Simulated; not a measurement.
# KYbSe2, PBE with spin-orbit coupling: a self-consistent calculation at fixed positions

Program: an electronic-structure code (development build), plane waves with its own PAW datasets. The cell is strained, with displaced atoms. It was generated, and needn't be a real material.

## Input

Lengths are in Å, energies in eV and positions fractional. Keys for the starting density, mixing and convergence are left out.

```yaml
crystal:
  lattice:
    - [2.053071, 3.532947, 0.00351]
    - [-2.057994, 3.535789, 0.011091]
    - [-2.070305, 1.195055, 7.637391]
  atoms:
    - { symbol: K, position: [0.459133, 0.033367, 0.496219] }
    - { symbol: Yb, position: [0.024018, 0.006718, 0.987824], spin: 1, spin_axis: [-0.2587, 0.14933, 0.95435] }
    - { symbol: Se, position: [0.252905, 0.517342, 0.790777] }
    - { symbol: Se, position: [0.709477, 0.519569, 0.2154] }
kpoints:
  mp_grid: { grid: [5, 5, 3], shift: [0.5, 0.5, 0.0] }
magnetization:
  noncollinear: true
  spin_orbit: true
scf:
  occupations: { method: fermi_dirac }
hamiltonian:
  pseudopotentials: { kind: paw_fr }
  xc: pbe
basis:
  ecutwfc: 420
```

## Result

- Free energy: -26293.3097 eV per cell, -6573.3274 eV per atom (its zero depends on the PAW datasets)
- Energy extrapolated to zero smearing: -26293.2109 eV per cell
- Valence electrons: 65
- k-points at the start of the run: 75
- Spin: spinor wavefunctions
- Total spin moment of the cell: about (0.0, 0.0, 0.1) μB

Electrons near each atom are the smooth valence density's integral over a sphere (radii in Å: K 1.40, Yb 1.40, Se 1.40). The spheres may overlap, only waves up to 11 Å⁻¹ are summed, and the values aren't ionic charges. The spin moments are the program's own, under a smooth weight round each atom that overlaps its neighbours', so an atom can show some of a neighbour's spin and they needn't add up to the total.

| Atom | Electrons | Spin moment (x, y, z), μB |
|---|---|---|
| K 1 | 7.89 | 0.00, 0.00, 0.00 |
| Yb 2 | 21.95 | -0.01, 0.02, 0.04 |
| Se 3 | 15.14 | 0.00, 0.00, 0.00 |
| Se 4 | 15.05 | 0.00, 0.00, 0.01 |

Long-wave Fourier components of the smooth valence density, as the integral over the cell of the density times exp(-iG·r), in electrons:

| h k l | d, Å | Re | Im |
|---|---|---|---|
| 0 0 1 | 7.631 | 21.2 | 1.36 |
| 0 0 2 | 3.816 | 1.94 | 3.97 |
| 0 1 1 | 3.517 | 6.64 | 2.41 |
| 1 0 0 | 3.509 | 8.73 | -4.54 |
| 1 1 0 | 3.491 | 14.8 | -3.65 |
| 1 0 -1 | 3.393 | -0.79 | -5.89 |
| 0 1 0 | 3.391 | -0.51 | 0.84 |
| 1 1 1 | 3.381 | 0.91 | -1.26 |
| 0 1 2 | 3.027 | 40.7 | -2.06 |
| 1 0 1 | 3.016 | 41.6 | 2.19 |
| 1 1 -1 | 3.002 | 42.6 | -3.76 |
| 1 0 -2 | 2.808 | 3.50 | -6.79 |
| 1 1 2 | 2.803 | -0.88 | -0.66 |
| 0 1 -1 | 2.801 | 5.93 | -0.25 |

This state isn't known to be the ground state.
